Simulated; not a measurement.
# BeSe, revPBE: a self-consistent calculation at fixed positions

Program: an electronic-structure code (development build), plane waves with its own PAW datasets. The cell is a known structure type with other elements put in, then strained and with its atoms displaced. It was generated, and needn't be a real material.

## Input

Lengths are in Å, energies in eV and positions fractional. Keys for the starting density, mixing and convergence are left out.

```yaml
crystal:
  lattice:
    - [-0.04668, 2.68175, 2.636985]
    - [2.601228, -0.02747, 2.617776]
    - [2.515912, 2.577224, 0.057845]
  atoms:
    - { symbol: Be, position: [0.055851, 0.974888, 0.947628] }
    - { symbol: Se, position: [0.448501, 0.520916, 0.530669] }
kpoints:
  mp_grid: { grid: [6, 6, 6], shift: [0.5, 0.0, 0.0] }
magnetization:
  spin_polarized: false
scf:
  occupations: { method: gaussian, width: 0.0166 }
  lower_state_search: "off"
hamiltonian:
  pseudopotentials: { kind: paw }
  xc: revpbe
basis:
  ecutwfc: 420
```

## Result

- Free energy: -5567.2071 eV per cell, -2783.6036 eV per atom (its zero depends on the PAW datasets)
- Energy extrapolated to zero smearing: -5567.2071 eV per cell
- Valence electrons: 18
- k-points at the start of the run: 108
- Spin: not polarised

Electrons near each atom are the smooth valence density's integral over a sphere (radii in Å: Be 1.31, Se 1.40). The spheres may overlap, only waves up to 11 Å⁻¹ are summed, and the values aren't ionic charges.

| Atom | Electrons |
|---|---|
| Be 1 | 1.48 |
| Se 2 | 15.09 |

Long-wave Fourier components of the smooth valence density, as its integral over the cell times exp(-iG·r), in electrons:

| h k l | d, Å | Re | Im |
|---|---|---|---|
| 1 0 0 | 3.075 | -10.1 | -3.80 |
| 0 1 0 | 3.046 | -10.5 | 1.57 |
| 1 1 1 | 3.003 | -10.5 | 0.08 |
| 0 0 1 | 2.916 | -10.1 | 2.25 |
| 1 0 1 | 2.640 | 10.1 | 1.27 |
| 1 1 0 | 2.597 | 9.84 | 1.78 |
| 0 1 1 | 2.579 | 9.40 | -2.92 |
| 1 -1 0 | 1.894 | 6.53 | 3.17 |
| 2 1 1 | 1.880 | 6.88 | 2.28 |
| 1 2 1 | 1.845 | 6.98 | -0.93 |
| 0 1 -1 | 1.824 | 6.99 | 0.42 |
| 1 0 -1 | 1.816 | 6.02 | 3.41 |
| 1 1 2 | 1.800 | 6.73 | -1.31 |
| 2 0 1 | 1.620 | -5.57 | -2.77 |

This state isn't known to be the ground state.
